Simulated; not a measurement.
# Cl8Ce2Sm2, PBE +U: a self-consistent calculation at fixed positions

Program: an electronic-structure code (development build), plane waves with its own PAW datasets. The cell is a known structure type with other elements put in, at an estimated volume. It was generated, and needn't be a real material.

## Input

Lengths are in Å, energies in eV and positions fractional. Keys for the starting density, mixing and convergence are left out.

```yaml
crystal:
  lattice:
    - [-1.492752, 0.0, 7.59036]
    - [6.653098, 0.0, 0.0]
    - [2.580173, 6.654453, 3.79518]
  atoms:
    - { symbol: Cl, position: [0.79796, 0.70787, 0.64582] }
    - { symbol: Cl, position: [0.55622, 0.14631, 0.64582] }
    - { symbol: Cl, position: [0.20204, 0.29213, 0.35418] }
    - { symbol: Cl, position: [0.44378, 0.85369, 0.35418] }
    - { symbol: Cl, position: [0.74067, 0.50764, 0.12602] }
    - { symbol: Cl, position: [0.13331, 0.86634, 0.12602] }
    - { symbol: Cl, position: [0.25933, 0.49236, 0.87398] }
    - { symbol: Cl, position: [0.86669, 0.13366, 0.87398] }
    - { symbol: Ce, position: [0.49958, 0.74958, 0.00084] }
    - { symbol: Ce, position: [0.50042, 0.25042, 0.99916] }
    - { symbol: Sm, position: [0.13514, 0.88514, 0.72972] }
    - { symbol: Sm, position: [0.86486, 0.11486, 0.27028] }
kpoints:
  mp_grid: { grid: [3, 3, 3], shift: [0.5, 0.5, 0.0] }
magnetization:
  spin_polarized: false
scf:
  occupations: { method: gaussian, width: 0.0123 }
hamiltonian:
  pseudopotentials: { kind: paw }
  xc: pbe
  hubbard:
    projectors: all-electron-ortho-atomic
    sites: [{ species: Sm, l: f, u_eff: 7.23 }]
basis:
  ecutwfc: 420
```

## Result

- Free energy: -38290.1757 eV per cell, -3190.8480 eV per atom (its zero depends on the PAW datasets)
- Energy extrapolated to zero smearing: -38290.1729 eV per cell
- Valence electrons: 112
- k-points at the start of the run: 14 (the crystal's symmetry wasn't imposed)
- Spin: not polarised

Electrons near each atom are the smooth valence density's integral over a sphere (radii in Å: Cl 1.28, Ce 1.40, Sm 1.40). The spheres may overlap, only waves up to 11 Å⁻¹ are summed, and the values aren't ionic charges.

| Atom | Electrons |
|---|---|
| Cl 1 | 6.23 |
| Cl 2 | 6.23 |
| Cl 3 | 6.23 |
| Cl 4 | 6.23 |
| Cl 5 | 6.24 |
| Cl 6 | 6.24 |
| Cl 7 | 6.24 |
| Cl 8 | 6.24 |
| Ce 9 | 9.39 |
| Ce 10 | 9.39 |
| Sm 11 | 13.70 |
| Sm 12 | 13.70 |

Eigenvalues of the Hubbard occupation matrices (for one spin):

- Sm 11 4f: 0.00 0.00 0.00 0.00 1.00 1.00 1.00
- Sm 12 4f: 0.00 0.00 0.00 0.00 1.00 1.00 1.00

Long-wave Fourier components of the smooth valence density, as its integral over the cell times exp(-iG·r), in electrons:

| h k l | d, Å | Re | Im |
|---|---|---|---|
| 0 0 1 | 6.654 | 17.9 | 0.00 |
| 1 0 0 | 6.593 | -1.51 | 0.00 |
| 1 0 1 | 6.593 | -1.52 | 0.00 |
| 0 1 0 | 5.861 | 19.7 | 0.00 |
| 0 1 1 | 5.861 | -19.7 | 0.00 |
| 1 -1 1 | 4.240 | 16.8 | 0.00 |
| 1 -1 -1 | 4.240 | -16.8 | 0.00 |
| 1 0 2 | 3.830 | -15.2 | 0.00 |
| 1 0 -1 | 3.830 | -15.2 | 0.00 |
| 2 0 1 | 3.795 | 20.6 | 0.00 |
| 1 1 0 | 3.748 | 18.3 | 0.00 |
| 1 1 2 | 3.748 | -18.3 | 0.00 |
| 0 1 2 | 3.669 | -3.91 | 0.00 |
| 0 1 -1 | 3.669 | 3.90 | 0.00 |

This state isn't known to be the ground state.
